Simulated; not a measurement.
# Ca2O10RbTa3, r2SCAN: a self-consistent calculation at fixed positions

Program: an electronic-structure code (development build), plane waves with its own PAW datasets. The cell is a known structure type with other elements put in, at an estimated volume, with no exact symmetry. It was generated, and needn't be a real material.

## Input

Lengths are in Å, energies in eV and positions fractional. Keys for the starting density, mixing and convergence are left out.

```yaml
crystal:
  lattice:
    - [3.98908917, 0.04545887, -0.06811965]
    - [0.04545887, 3.85978124, -0.08395055]
    - [-0.26567659, -0.3274191, 15.7258036]
  atoms:
    - { symbol: Ca, position: [0.496524, 0.495191, 0.14646] }
    - { symbol: Ca, position: [0.50521, 0.506408, 0.856658] }
    - { symbol: O, position: [0.980189, 0.987719, 0.402898] }
    - { symbol: O, position: [0.010941, 0.006353, 0.597744] }
    - { symbol: O, position: [0.002217, 0.514742, 0.263539] }
    - { symbol: O, position: [0.486521, 0.995092, 0.265013] }
    - { symbol: O, position: [0.009549, 0.509468, 0.736436] }
    - { symbol: O, position: [0.509874, 0.996147, 0.736412] }
    - { symbol: O, position: [0.996621, 0.506841, 0.996073] }
    - { symbol: O, position: [0.498564, 0.992693, 0.000526] }
    - { symbol: O, position: [0.991096, 0.993056, 0.120032] }
    - { symbol: O, position: [0.000375, 0.017677, 0.878307] }
    - { symbol: Rb, position: [0.496058, 0.507442, 0.504542] }
    - { symbol: Ta, position: [0.985677, 0.990267, 0.999635] }
    - { symbol: Ta, position: [0.991633, 0.997339, 0.281606] }
    - { symbol: Ta, position: [0.003188, 0.009781, 0.718399] }
kpoints:
  mp_grid: { grid: [5, 5, 2], shift: [0.0, 0.5, 0.5] }
magnetization:
  spin_polarized: false
scf:
  occupations: { method: methfessel_paxton, width: 0.0648 }
  lower_state_search: "off"
hamiltonian:
  pseudopotentials: { kind: paw }
  xc: r2scan
basis:
  ecutwfc: 500
```

## Result

- Free energy: -42462.1533 eV per cell, -2653.8846 eV per atom (its zero depends on the PAW datasets)
- Energy extrapolated to zero smearing: -42462.1533 eV per cell
- Valence electrons: 128
- k-points at the start of the run: 25
- Spin: not polarised

Electrons near each atom are the smooth valence density's integral over a sphere (radii in Å: Ca 1.40, O 0.95, Rb 1.40, Ta 1.40). The spheres may overlap, only waves up to 11 Å⁻¹ are summed, and the values aren't ionic charges.

| Atom | Electrons |
|---|---|
| Ca 1 | 8.26 |
| Ca 2 | 8.26 |
| O 3 | 5.61 |
| O 4 | 5.63 |
| O 5 | 5.86 |
| O 6 | 5.79 |
| O 7 | 5.85 |
| O 8 | 5.79 |
| O 9 | 5.89 |
| O 10 | 5.82 |
| O 11 | 5.77 |
| O 12 | 5.76 |
| Rb 13 | 7.44 |
| Ta 14 | 12.32 |
| Ta 15 | 11.81 |
| Ta 16 | 11.78 |

Long-wave Fourier components of the smooth valence density, as its integral over the cell times exp(-iG·r), in electrons:

| h k l | d, Å | Re | Im |
|---|---|---|---|
| 0 0 1 | 15.708 | 19.4 | 0.37 |
| 0 0 2 | 7.854 | -12.8 | 0.05 |
| 0 0 3 | 5.236 | 12.6 | 1.24 |
| 1 0 0 | 3.987 | 26.7 | 1.10 |
| 0 0 4 | 3.927 | 24.8 | 0.04 |
| 1 0 -1 | 3.895 | 0.78 | 0.80 |
| 0 1 0 | 3.857 | 26.3 | 1.86 |
| 1 0 1 | 3.834 | 1.84 | 1.10 |
| 0 1 -1 | 3.782 | -0.22 | 0.51 |
| 0 1 1 | 3.709 | 2.43 | 0.14 |
| 1 0 -2 | 3.603 | -3.34 | 0.56 |
| 0 1 -2 | 3.521 | -3.79 | 0.45 |
| 1 0 2 | 3.508 | -5.38 | 1.40 |
| 0 1 2 | 3.406 | -4.52 | 0.47 |

This state isn't known to be the ground state.
